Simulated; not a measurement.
# Ta4Al12, PBE: a self-consistent calculation at fixed positions

Program: an electronic-structure code (development build), plane waves with its own PAW datasets. The cell is strained, with displaced atoms. It was generated, and needn't be a real material.

## Input

Lengths are in Å, energies in eV and positions fractional. Keys for the starting density, mixing and convergence are left out.

```yaml
crystal:
  lattice:
    - [2.051937, 5.738908, 4.122643]
    - [5.599152, -1.720339, 4.113094]
    - [1.921924, 1.933662, -4.092087]
  atoms:
    - { symbol: Ta, position: [0.280129, 0.115929, 0.387921] }
    - { symbol: Ta, position: [0.252412, 0.621736, 0.855478] }
    - { symbol: Ta, position: [0.73378, 0.388804, 0.155385] }
    - { symbol: Ta, position: [0.745401, 0.850657, 0.649391] }
    - { symbol: Al, position: [0.981549, 0.008621, 0.979209] }
    - { symbol: Al, position: [0.004476, 0.506477, 0.506589] }
    - { symbol: Al, position: [0.508412, 0.269309, 0.757405] }
    - { symbol: Al, position: [0.477653, 0.774565, 0.2688] }
    - { symbol: Al, position: [0.382998, 0.422415, 0.293473] }
    - { symbol: Al, position: [0.385151, 0.913909, 0.820759] }
    - { symbol: Al, position: [0.887632, 0.171329, 0.5432] }
    - { symbol: Al, position: [0.903583, 0.681835, 0.059507] }
    - { symbol: Al, position: [0.13112, 0.322763, 0.931374] }
    - { symbol: Al, position: [0.095401, 0.828423, 0.395549] }
    - { symbol: Al, position: [0.62844, 0.070831, 0.184565] }
    - { symbol: Al, position: [0.605373, 0.560216, 0.70307] }
kpoints:
  mp_grid: { grid: [3, 3, 4], shift: [0.5, 0.0, 0.5] }
magnetization:
  spin_polarized: false
scf:
  occupations: { method: fermi_dirac }
  lower_state_search: "off"
hamiltonian:
  pseudopotentials: { kind: paw }
  xc: pbe
basis:
  ecutwfc: 420
```

## Result

- Free energy: -46179.2322 eV per cell, -2886.2020 eV per atom (its zero depends on the PAW datasets)
- Energy extrapolated to zero smearing: -46179.1815 eV per cell
- Valence electrons: 88
- k-points at the start of the run: 18
- Spin: not polarised

Electrons near each atom are the smooth valence density's integral over a sphere (radii in Å: Ta 1.40, Al 1.40). The spheres may overlap, only waves up to 11 Å⁻¹ are summed, and the values aren't ionic charges.

| Atom | Electrons |
|---|---|
| Ta 1 | 11.56 |
| Ta 2 | 11.61 |
| Ta 3 | 11.49 |
| Ta 4 | 11.52 |
| Al 5 | 2.53 |
| Al 6 | 2.61 |
| Al 7 | 2.65 |
| Al 8 | 2.75 |
| Al 9 | 2.64 |
| Al 10 | 2.62 |
| Al 11 | 2.51 |
| Al 12 | 2.66 |
| Al 13 | 2.48 |
| Al 14 | 2.61 |
| Al 15 | 2.62 |
| Al 16 | 2.70 |

Long-wave Fourier components of the smooth valence density, as its integral over the cell times exp(-iG·r), in electrons:

| h k l | d, Å | Re | Im |
|---|---|---|---|
| 1 0 0 | 6.877 | -3.58 | -0.03 |
| 0 1 0 | 6.455 | -1.53 | 2.12 |
| 1 1 0 | 5.845 | -1.37 | 0.77 |
| 0 0 1 | 4.733 | -1.30 | 0.97 |
| 0 1 -1 | 4.420 | 3.21 | 1.08 |
| 1 1 -1 | 4.102 | 29.6 | 3.67 |
| 1 -1 0 | 4.048 | 0.52 | -2.81 |
| 1 0 1 | 3.990 | 1.97 | 1.91 |
| 1 0 -1 | 3.814 | -0.56 | -0.48 |
| 2 1 0 | 3.608 | 2.01 | 2.17 |
| 2 0 0 | 3.439 | -25.5 | 1.48 |
| 1 -1 1 | 3.425 | -27.7 | 4.37 |
| 1 2 0 | 3.422 | -26.3 | -2.17 |
| 0 1 1 | 3.408 | -27.4 | 0.72 |

This state isn't known to be the ground state.
